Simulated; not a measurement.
# Ca4Eu2Ga6, a composed functional: a self-consistent calculation at fixed positions

Program: an electronic-structure code (development build), plane waves with its own PAW datasets. The cell is a known structure type with other elements put in, at an estimated volume. It was generated, and needn't be a real material.

## Input

Lengths are in Å, energies in eV and positions fractional. Keys for the starting density, mixing and convergence are left out.

```yaml
crystal:
  lattice:
    - [5.513494, 4.187664, 0.0]
    - [5.513494, -4.187664, 0.0]
    - [0.0, 0.0, -5.652884]
  atoms:
    - { symbol: Ca, position: [0.209, 0.209, 0.0] }
    - { symbol: Ca, position: [0.791, 0.791, 0.5] }
    - { symbol: Ca, position: [0.791, 0.791, 0.0] }
    - { symbol: Ca, position: [0.209, 0.209, 0.5] }
    - { symbol: Eu, position: [0.337, 0.663, 0.75] }
    - { symbol: Eu, position: [0.663, 0.337, 0.25] }
    - { symbol: Ga, position: [0.551, 0.079, 0.75] }
    - { symbol: Ga, position: [0.449, 0.921, 0.25] }
    - { symbol: Ga, position: [0.079, 0.551, 0.25] }
    - { symbol: Ga, position: [0.921, 0.449, 0.75] }
    - { symbol: Ga, position: [0.935, 0.065, 0.75] }
    - { symbol: Ga, position: [0.065, 0.935, 0.25] }
kpoints:
  mp_grid: { grid: [3, 3, 3], shift: [0.0, 0.0, 0.0] }
magnetization:
  spin_polarized: false
scf:
  occupations: { method: fermi_dirac, width: 0.0865 }
  lower_state_search: standard
hamiltonian:
  pseudopotentials: { kind: paw }
  xc: { exchange: r2scan, correlation: pbe }
basis:
  ecutwfc: 500
```

## Result

- Free energy: -47566.5465 eV per cell, -3963.8789 eV per atom (its zero depends on the PAW datasets)
- Energy extrapolated to zero smearing: -47566.3949 eV per cell
- Valence electrons: 152
- k-points at the start of the run: 14 (the crystal's symmetry wasn't imposed)
- Spin: not polarised

Electrons near each atom are the smooth valence density's integral over a sphere (radii in Å: Ca 1.40, Eu 1.40, Ga 1.40). The spheres may overlap, only waves up to 11 Å⁻¹ are summed, and the values aren't ionic charges.

| Atom | Electrons |
|---|---|
| Ca 1 | 8.90 |
| Ca 2 | 8.90 |
| Ca 3 | 8.90 |
| Ca 4 | 8.90 |
| Eu 5 | 14.60 |
| Eu 6 | 14.60 |
| Ga 7 | 12.24 |
| Ga 8 | 12.24 |
| Ga 9 | 12.24 |
| Ga 10 | 12.24 |
| Ga 11 | 12.24 |
| Ga 12 | 12.24 |

Long-wave Fourier components of the smooth valence density, as its integral over the cell times exp(-iG·r), in electrons:

| h k l | d, Å | Re | Im |
|---|---|---|---|
| 0 1 0 | 6.670 | 13.8 | 0.00 |
| 1 0 0 | 6.670 | 13.8 | 0.00 |
| 1 1 0 | 5.513 | -9.26 | 0.00 |
| 0 1 1 | 4.312 | 4.48 | 0.01 |
| 0 1 -1 | 4.312 | -4.48 | 0.01 |
| 1 0 1 | 4.312 | -4.48 | -0.01 |
| 1 0 -1 | 4.312 | 4.48 | -0.01 |
| 1 -1 0 | 4.188 | -9.94 | 0.00 |
| 2 1 0 | 3.366 | -6.93 | 0.00 |
| 1 2 0 | 3.366 | -6.93 | 0.00 |
| 1 -1 1 | 3.365 | -25.9 | 0.00 |
| 1 -1 -1 | 3.365 | 25.9 | 0.00 |
| 0 2 0 | 3.335 | 8.43 | 0.00 |
| 2 0 0 | 3.335 | 8.43 | 0.00 |

This state isn't known to be the ground state.
